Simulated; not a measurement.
# O6Rh2Ge2, r2SCAN0: a self-consistent calculation at fixed positions

Program: an electronic-structure code (development build), plane waves with its own PAW datasets. The cell is a known structure type with other elements put in, then strained and with its atoms displaced. It was generated, and needn't be a real material.

## Input

Lengths are in Å, energies in eV and positions fractional. Keys for the starting density, mixing and convergence are left out.

```yaml
crystal:
  lattice:
    - [4.642026, 0.031725, -0.01162]
    - [0.053028, 7.648018, -0.198388]
    - [-0.00717, -0.073231, 2.723736]
  atoms:
    - { symbol: O, position: [0.275629, 0.075182, 0.508847] }
    - { symbol: O, position: [0.728624, 0.923678, 0.506743] }
    - { symbol: O, position: [0.273696, 0.427091, 0.509339] }
    - { symbol: O, position: [0.734919, 0.572149, 0.508529] }
    - { symbol: Rh, position: [0.505007, 0.99742, 0.00247] }
    - { symbol: Rh, position: [0.494526, 0.499777, 0.988198] }
    - { symbol: Ge, position: [0.054685, 0.246934, 0.497726] }
    - { symbol: Ge, position: [0.941536, 0.747539, 0.511284] }
    - { symbol: O, position: [0.836595, 0.249798, 0.001159] }
    - { symbol: O, position: [0.156139, 0.752525, 0.006831] }
kpoints:
  mp_grid: { grid: [2, 1, 4], shift: [0, 0, 0] }
magnetization:
  spin_polarized: false
scf:
  occupations: { method: fermi_dirac }
hamiltonian:
  pseudopotentials: { kind: paw }
  xc: r2scan0
basis:
  ecutwfc: 500
```

## Result

The hybrid ran on the mesh above. Its free energy and density were then corrected to a 4×3×7 mesh, by adding the change that an r2SCAN run showed between the two meshes.

- Free energy: -24829.8487 eV per cell, -2482.9849 eV per atom (its zero depends on the PAW datasets)
- Valence electrons: 98
- k-points at the start of the run: 6
- Spin: not polarised

Electrons near each atom are the smooth valence density's integral over a sphere (radii in Å: O 0.95, Rh 1.40, Ge 1.40). The spheres may overlap, only waves up to 11 Å⁻¹ are summed, and the values aren't ionic charges.

| Atom | Electrons |
|---|---|
| O 1 | 6.18 |
| O 2 | 6.21 |
| O 3 | 6.17 |
| O 4 | 6.14 |
| Rh 5 | 17.99 |
| Rh 6 | 17.91 |
| Ge 7 | 15.91 |
| Ge 8 | 16.21 |
| O 9 | 5.98 |
| O 10 | 6.00 |

Long-wave Fourier components of the smooth valence density, as its integral over the cell times exp(-iG·r), in electrons:

| h k l | d, Å | Re | Im |
|---|---|---|---|
| 0 1 0 | 7.639 | 0.05 | 0.26 |
| 1 0 0 | 4.642 | -3.21 | 0.40 |
| 1 1 0 | 3.991 | -8.21 | 0.71 |
| 1 -1 0 | 3.943 | 7.89 | 0.49 |
| 0 2 0 | 3.820 | 5.84 | -0.09 |
| 1 2 0 | 2.969 | -45.0 | -1.34 |
| 1 -2 0 | 2.930 | -44.4 | 0.67 |
| 0 0 1 | 2.721 | -6.79 | 1.75 |
| 0 1 -1 | 2.607 | 0.71 | 1.06 |
| 0 3 0 | 2.546 | -0.80 | 0.41 |
| 0 1 1 | 2.522 | -0.42 | -0.73 |
| 1 0 -1 | 2.352 | -26.1 | 0.09 |
| 1 0 1 | 2.343 | -26.6 | -0.40 |
| 2 0 0 | 2.321 | 11.9 | 0.78 |

This state isn't known to be the ground state.
